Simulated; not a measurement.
# TlHgN3O5, PBE: a self-consistent calculation at fixed positions

Program: an electronic-structure code (development build), plane waves with its own PAW datasets. The cell is a crystal's, with a point defect. It was generated, and needn't be a real material.

## Input

Lengths are in Å, energies in eV and positions fractional. Keys for the starting density, mixing and convergence are left out.

```yaml
crystal:
  lattice:
    - [5.240464, 0.086786, -0.198343]
    - [0.086786, 5.611543, -0.074]
    - [-0.198343, -0.074, 5.536461]
  atoms:
    - { symbol: Tl, position: [0.009084, 0.987902, 0.011712] }
    - { symbol: Hg, position: [0.488334, 0.509827, 0.488341] }
    - { symbol: "N", position: [0.994601, 0.523191, 0.499553] }
    - { symbol: "N", position: [0.491731, 0.004676, 0.514797] }
    - { symbol: "N", position: [0.501696, 0.496298, 0.001046] }
    - { symbol: O, position: [0.986742, 0.228056, 0.507505] }
    - { symbol: O, position: [0.010501, 0.755963, 0.516381] }
    - { symbol: O, position: [0.494671, 0.999132, 0.248939] }
    - { symbol: O, position: [0.502228, 0.993239, 0.7517] }
    - { symbol: O, position: [0.242385, 0.498885, 0.002762] }
kpoints:
  mp_grid: { grid: [4, 3, 3], shift: [0.0, 0.0, 0.0] }
magnetization:
  spin_polarized: false
scf:
  occupations: { method: tetrahedron }
  lower_state_search: "off"
hamiltonian:
  pseudopotentials: { kind: paw }
  xc: pbe
total_charge: -1
basis:
  ecutwfc: 420
```

## Result

- Free energy: -29220.0258 eV per cell, -2922.0026 eV per atom (its zero depends on the PAW datasets)
- Valence electrons: 79
- k-points at the start of the run: 19
- Spin: not polarised

Electrons near each atom are the smooth valence density's integral over a sphere (radii in Å: Tl 1.40, Hg 1.40, N 1.02, O 0.95). The spheres may overlap, only waves up to 11 Å⁻¹ are summed, and the values aren't ionic charges.

| Atom | Electrons |
|---|---|
| Tl 1 | 11.13 |
| Hg 2 | 18.52 |
| N 3 | 5.04 |
| N 4 | 5.19 |
| N 5 | 4.80 |
| O 6 | 5.37 |
| O 7 | 5.74 |
| O 8 | 5.49 |
| O 9 | 5.71 |
| O 10 | 5.69 |

Long-wave Fourier components of the smooth valence density, as its integral over the cell times exp(-iG·r), in electrons:

| h k l | d, Å | Re | Im |
|---|---|---|---|
| 0 1 0 | 5.608 | -4.71 | 2.38 |
| 0 0 1 | 5.524 | -16.3 | -0.99 |
| 1 0 0 | 5.228 | -10.7 | -7.19 |
| 0 1 -1 | 3.985 | 14.4 | -1.66 |
| 1 0 -1 | 3.943 | 10.3 | -5.17 |
| 0 1 1 | 3.888 | 13.5 | 0.28 |
| 1 1 0 | 3.884 | 11.4 | 5.22 |
| 1 -1 0 | 3.767 | 9.61 | 4.83 |
| 1 0 1 | 3.666 | 8.91 | -3.30 |
| 1 1 -1 | 3.289 | 2.57 | 5.96 |
| 1 -1 -1 | 3.166 | 3.60 | 4.09 |
| 1 1 1 | 3.075 | 1.92 | 2.56 |
| 1 -1 1 | 3.061 | 3.49 | 0.76 |
| 0 2 0 | 2.804 | 31.0 | -1.70 |

This state isn't known to be the ground state.
